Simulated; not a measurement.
# F6TiRb2K, PBE +U: a self-consistent calculation at fixed positions

Program: an electronic-structure code (development build), plane waves with its own PAW datasets. The cell is a slab in vacuum. It was generated, and needn't be a real material.

## Input

Lengths are in Å, energies in eV and positions fractional. Keys for the starting density, mixing and convergence are left out.

```yaml
crystal:
  lattice:
    - [6.093986, 0.0, 0.0]
    - [3.065091, 5.203925, 0.0]
    - [0.0, 0.0, 14.93925]
  atoms:
    - { symbol: F, position: [0.260622, 0.808387, 0.033621] }
    - { symbol: F, position: [0.44881, 0.431916, 0.227219] }
    - { symbol: F, position: [0.000225, 0.435556, 0.22478] }
    - { symbol: F, position: [0.817328, 0.827869, 0.039502] }
    - { symbol: F, position: [0.819452, 0.251692, 0.038002] }
    - { symbol: F, position: [0.442801, 0.000593, 0.22477] }
    - { symbol: Ti, position: [0.303197, 0.297225, 0.294787], spin: 1.0 }
    - { symbol: Rb, position: [0.295901, 0.30451, 0.049147] }
    - { symbol: Rb, position: [0.97274, 0.965853, 0.21304] }
    - { symbol: K, position: [0.632355, 0.631218, 0.128274] }
kpoints:
  mp_grid: { grid: [4, 4, 1], shift: [0.5, 0.5, 0.0] }
magnetization:
  spin_polarized: true
  magnetic_field: -7.24
scf:
  occupations: { method: fermi_dirac }
hamiltonian:
  pseudopotentials: { kind: paw }
  xc: pbe
  hubbard: { projectors: atomic, sites: [{ species: Ti, l: d, u_eff: 1.72 }] }
basis:
  ecutwfc: 420
```

## Result

- Free energy: -15425.1601 eV per cell, -1542.5160 eV per atom (its zero depends on the PAW datasets)
- Energy extrapolated to zero smearing: -15425.0711 eV per cell
- Valence electrons: 81
- k-points at the start of the run: 8
- Spin: collinear
- Total spin moment of the cell: about -1.0 μB

Electrons near each atom are the smooth valence density's integral over a sphere (radii in Å: F 0.96, Ti 1.40, Rb 1.40, K 1.40). The spheres may overlap, only waves up to 11 Å⁻¹ are summed, and the values aren't ionic charges. The spin moments are the program's own, from other spheres that don't overlap.

| Atom | Electrons | Spin moment, μB |
|---|---|---|
| F 1 | 6.56 | 0.27 |
| F 2 | 6.75 | 0.01 |
| F 3 | 6.72 | 0.00 |
| F 4 | 6.56 | 0.28 |
| F 5 | 6.56 | 0.28 |
| F 6 | 6.74 | -0.01 |
| Ti 7 | 11.68 | -0.88 |
| Rb 8 | 7.44 | 0.00 |
| Rb 9 | 7.45 | 0.00 |
| K 10 | 8.01 | 0.01 |

Eigenvalues of the Hubbard occupation matrices (spin up; spin down):

- Ti 7 3d: 0.12 0.13 0.15 0.22 0.25; 0.16 0.24 0.27 0.65 0.94

Long-wave Fourier components of the smooth valence density, as the integral over the cell of the density times exp(-iG·r), in electrons:

| h k l | d, Å | Re | Im |
|---|---|---|---|
| 0 0 1 | 14.939 | 36.9 | -53.7 |
| 0 0 2 | 7.470 | -10.8 | -25.6 |
| 1 1 0 | 5.267 | -7.14 | 4.13 |
| 1 0 0 | 5.251 | -4.11 | -8.01 |
| 0 1 0 | 5.204 | -3.43 | -8.66 |
| 0 0 3 | 4.980 | 7.90 | 6.36 |
| 1 1 1 | 4.967 | 8.18 | 6.48 |
| 1 1 -1 | 4.967 | 1.23 | -12.0 |
| 1 0 1 | 4.954 | -7.03 | 10.3 |
| 1 0 -1 | 4.954 | 10.0 | -0.28 |
| 0 1 1 | 4.914 | -8.17 | 9.89 |
| 0 1 -1 | 4.914 | 11.0 | 0.35 |
| 1 1 2 | 4.304 | 4.58 | -7.17 |
| 1 1 -2 | 4.304 | 17.6 | 0.35 |

This state isn't known to be the ground state.
